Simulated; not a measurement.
# NEr2YbIn, r2SCAN: a self-consistent calculation at fixed positions

Program: an electronic-structure code (development build), plane waves with its own PAW datasets. The cell is a crystal's, with a point defect. It was generated, and needn't be a real material.

## Input

Lengths are in Å, energies in eV and positions fractional. Keys for the starting density, mixing and convergence are left out.

```yaml
crystal:
  lattice:
    - [4.583406, -0.002706, -0.003995]
    - [-0.002706, 4.582505, -0.006142]
    - [-0.003995, -0.006142, 4.585838]
  atoms:
    - { symbol: "N", position: [0.506857, 0.505621, 0.506007] }
    - { symbol: Er, position: [0.524103, 0.492785, 0.993014] }
    - { symbol: Er, position: [0.012174, 0.489073, 0.504856] }
    - { symbol: Yb, position: [0.488788, 0.997411, 0.519123] }
    - { symbol: In, position: [0.993217, 0.009387, 0.979264] }
kpoints:
  mp_grid: { grid: [4, 4, 4], shift: [0.0, 0.0, 0.0] }
magnetization:
  spin_polarized: false
scf:
  occupations: { method: gaussian, width: 0.2488 }
  lower_state_search: standard
hamiltonian:
  pseudopotentials: { kind: paw }
  xc: r2scan
basis:
  ecutwfc: 500
```

## Result

- Free energy: -44000.3150 eV per cell, -8800.0630 eV per atom (its zero depends on the PAW datasets)
- Energy extrapolated to zero smearing: -43999.9199 eV per cell
- Valence electrons: 86
- k-points at the start of the run: 36
- Spin: not polarised

Electrons near each atom are the smooth valence density's integral over a sphere (radii in Å: N 1.02, Er 1.40, Yb 1.40, In 1.40). The spheres may overlap, only waves up to 11 Å⁻¹ are summed, and the values aren't ionic charges.

| Atom | Electrons |
|---|---|
| N 1 | 5.04 |
| Er 2 | 20.21 |
| Er 3 | 20.21 |
| Yb 4 | 22.28 |
| In 5 | 11.73 |

Long-wave Fourier components of the smooth valence density, as its integral over the cell times exp(-iG·r), in electrons:

| h k l | d, Å | Re | Im |
|---|---|---|---|
| 0 0 1 | 4.586 | -14.1 | 5.23 |
| 1 0 0 | 4.583 | -13.9 | 0.56 |
| 0 1 0 | 4.582 | -10.1 | -2.17 |
| 0 1 -1 | 3.246 | -5.35 | -2.37 |
| 1 0 -1 | 3.245 | -1.46 | 6.17 |
| 1 -1 0 | 3.243 | -5.43 | -0.89 |
| 1 0 1 | 3.239 | -1.41 | 3.50 |
| 1 1 0 | 3.239 | -5.32 | -3.40 |
| 0 1 1 | 3.237 | -5.17 | 1.29 |
| 1 1 -1 | 2.649 | 44.7 | 0.57 |
| 1 -1 1 | 2.648 | 44.7 | -3.66 |
| 1 -1 -1 | 2.647 | 44.5 | -2.35 |
| 1 1 1 | 2.642 | 45.1 | -0.71 |
| 0 0 2 | 2.293 | 44.8 | -1.69 |

This state isn't known to be the ground state.
